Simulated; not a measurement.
# Li2Ti4O8, r2SCAN: a self-consistent calculation at fixed positions

Program: an electronic-structure code (development build), plane waves with its own PAW datasets. The cell is disordered. It was generated, and needn't be a real material.

## Input

Lengths are in Å, energies in eV and positions fractional. Keys for the starting density, mixing and convergence are left out.

```yaml
crystal:
  lattice:
    - [4.967293, -0.412521, 0.63915]
    - [0.229052, 5.78579, 0.311418]
    - [-0.783957, -0.800487, 5.065211]
  atoms:
    - { symbol: Li, position: [0.236083, 0.228414, 0.03699] }
    - { symbol: Li, position: [0.653899, 0.621937, 0.032999] }
    - { symbol: Ti, position: [0.735989, 0.075812, 0.048828] }
    - { symbol: Ti, position: [0.253995, 0.608422, 0.36463] }
    - { symbol: Ti, position: [0.109388, 0.06774, 0.553734] }
    - { symbol: Ti, position: [0.619646, 0.298412, 0.592082] }
    - { symbol: O, position: [0.358398, 0.920271, 0.85546] }
    - { symbol: O, position: [0.092465, 0.426387, 0.766662] }
    - { symbol: O, position: [0.329275, 0.63432, 0.793942] }
    - { symbol: O, position: [0.128477, 0.772676, 0.004271] }
    - { symbol: O, position: [0.784567, 0.677082, 0.410974] }
    - { symbol: O, position: [0.551657, 0.852267, 0.591657] }
    - { symbol: O, position: [0.351334, 0.945562, 0.206799] }
    - { symbol: O, position: [0.86153, 0.419421, 0.266438] }
kpoints:
  mp_grid: { grid: [4, 3, 4], shift: [0.0, 0.0, 0.0] }
magnetization:
  spin_polarized: false
scf:
  occupations: { method: tetrahedron }
  lower_state_search: "off"
hamiltonian:
  pseudopotentials: { kind: paw }
  xc: r2scan
basis:
  ecutwfc: 500
```

## Result

- Free energy: -14954.8480 eV per cell, -1068.2034 eV per atom (its zero depends on the PAW datasets)
- Valence electrons: 102
- k-points at the start of the run: 26
- Spin: not polarised

Electrons near each atom are the smooth valence density's integral over a sphere (radii in Å: Li 1.40, Ti 1.40, O 0.95). The spheres may overlap, only waves up to 11 Å⁻¹ are summed, and the values aren't ionic charges.

| Atom | Electrons |
|---|---|
| Li 1 | 3.40 |
| Li 2 | 3.13 |
| Ti 3 | 10.72 |
| Ti 4 | 10.78 |
| Ti 5 | 10.76 |
| Ti 6 | 10.68 |
| O 7 | 5.70 |
| O 8 | 5.56 |
| O 9 | 5.64 |
| O 10 | 5.60 |
| O 11 | 5.54 |
| O 12 | 5.56 |
| O 13 | 5.65 |
| O 14 | 5.63 |

Long-wave Fourier components of the smooth valence density, as its integral over the cell times exp(-iG·r), in electrons:

| h k l | d, Å | Re | Im |
|---|---|---|---|
| 0 1 0 | 5.761 | 4.14 | 5.11 |
| 0 0 1 | 5.157 | -7.50 | 1.36 |
| 1 0 0 | 5.021 | -3.20 | -8.82 |
| 0 1 -1 | 4.067 | 3.44 | 0.34 |
| 1 -1 0 | 3.858 | -19.3 | 3.72 |
| 1 1 0 | 3.717 | 8.85 | -5.32 |
| 0 1 1 | 3.651 | 12.5 | 5.18 |
| 1 0 -1 | 3.628 | -5.10 | 3.83 |
| 1 0 1 | 3.568 | 6.59 | -5.23 |
| 1 -1 1 | 3.181 | -13.7 | 7.06 |
| 1 1 -1 | 3.140 | -1.21 | 4.37 |
| 1 -1 -1 | 3.004 | -5.31 | 1.43 |
| 1 1 1 | 2.905 | -0.33 | 8.15 |
| 0 2 0 | 2.881 | 4.62 | -5.13 |

This state isn't known to be the ground state.
